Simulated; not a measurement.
# GdInAg2, PBE: a self-consistent calculation at fixed positions

Program: an electronic-structure code (development build), plane waves with its own PAW datasets. The cell is a known structure type with other elements put in, at an estimated volume. It was generated, and needn't be a real material.

## Input

Lengths are in Å, energies in eV and positions fractional. Keys for the starting density, mixing and convergence are left out.

```yaml
crystal:
  lattice:
    - [0.0, 3.479059, 3.479059]
    - [3.479059, 0.0, 3.479059]
    - [3.479059, 3.479059, 0.0]
  atoms:
    - { symbol: Gd, position: [0.0, 0.0, 0.0] }
    - { symbol: In, position: [0.5, 0.5, 0.5] }
    - { symbol: Ag, position: [0.25, 0.25, 0.25] }
    - { symbol: Ag, position: [0.75, 0.75, 0.75] }
kpoints:
  mp_grid: { grid: [5, 5, 5], shift: [0.0, 0.0, 0.0] }
magnetization:
  spin_polarized: false
scf:
  occupations: { method: fermi_dirac }
  lower_state_search: "off"
hamiltonian:
  pseudopotentials: { kind: paw }
  xc: pbe
basis:
  ecutwfc: 420
```

## Result

- Free energy: -30105.4552 eV per cell, -7526.3638 eV per atom (its zero depends on the PAW datasets)
- Energy extrapolated to zero smearing: -30105.0070 eV per cell
- Valence electrons: 69
- k-points at the start of the run: 10
- Spin: not polarised

Electrons near each atom are the smooth valence density's integral over a sphere (radii in Å: Gd 1.40, In 1.40, Ag 1.40). The spheres may overlap, only waves up to 11 Å⁻¹ are summed, and the values aren't ionic charges.

| Atom | Electrons |
|---|---|
| Gd 1 | 15.90 |
| In 2 | 11.49 |
| Ag 3 | 18.14 |
| Ag 4 | 18.14 |

Long-wave Fourier components of the smooth valence density, as its integral over the cell times exp(-iG·r), in electrons:

| h k l | d, Å | Re | Im |
|---|---|---|---|
| 0 1 0 | 4.017 | 3.55 | 0.00 |
| 1 0 0 | 4.017 | 3.55 | 0.00 |
| 1 1 1 | 4.017 | 3.55 | 0.00 |
| 0 0 1 | 4.017 | 3.55 | 0.00 |
| 0 1 1 | 3.479 | -7.51 | 0.00 |
| 1 0 1 | 3.479 | -7.51 | 0.00 |
| 1 1 0 | 3.479 | -7.51 | 0.00 |
| 1 1 2 | 2.460 | 36.1 | 0.00 |
| 1 2 1 | 2.460 | 36.1 | 0.00 |
| 1 -1 0 | 2.460 | 36.1 | 0.00 |
| 2 1 1 | 2.460 | 36.1 | 0.00 |
| 0 1 -1 | 2.460 | 36.1 | 0.00 |
| 1 0 -1 | 2.460 | 36.1 | 0.00 |
| 0 1 2 | 2.098 | 2.08 | 0.00 |

This state isn't known to be the ground state.
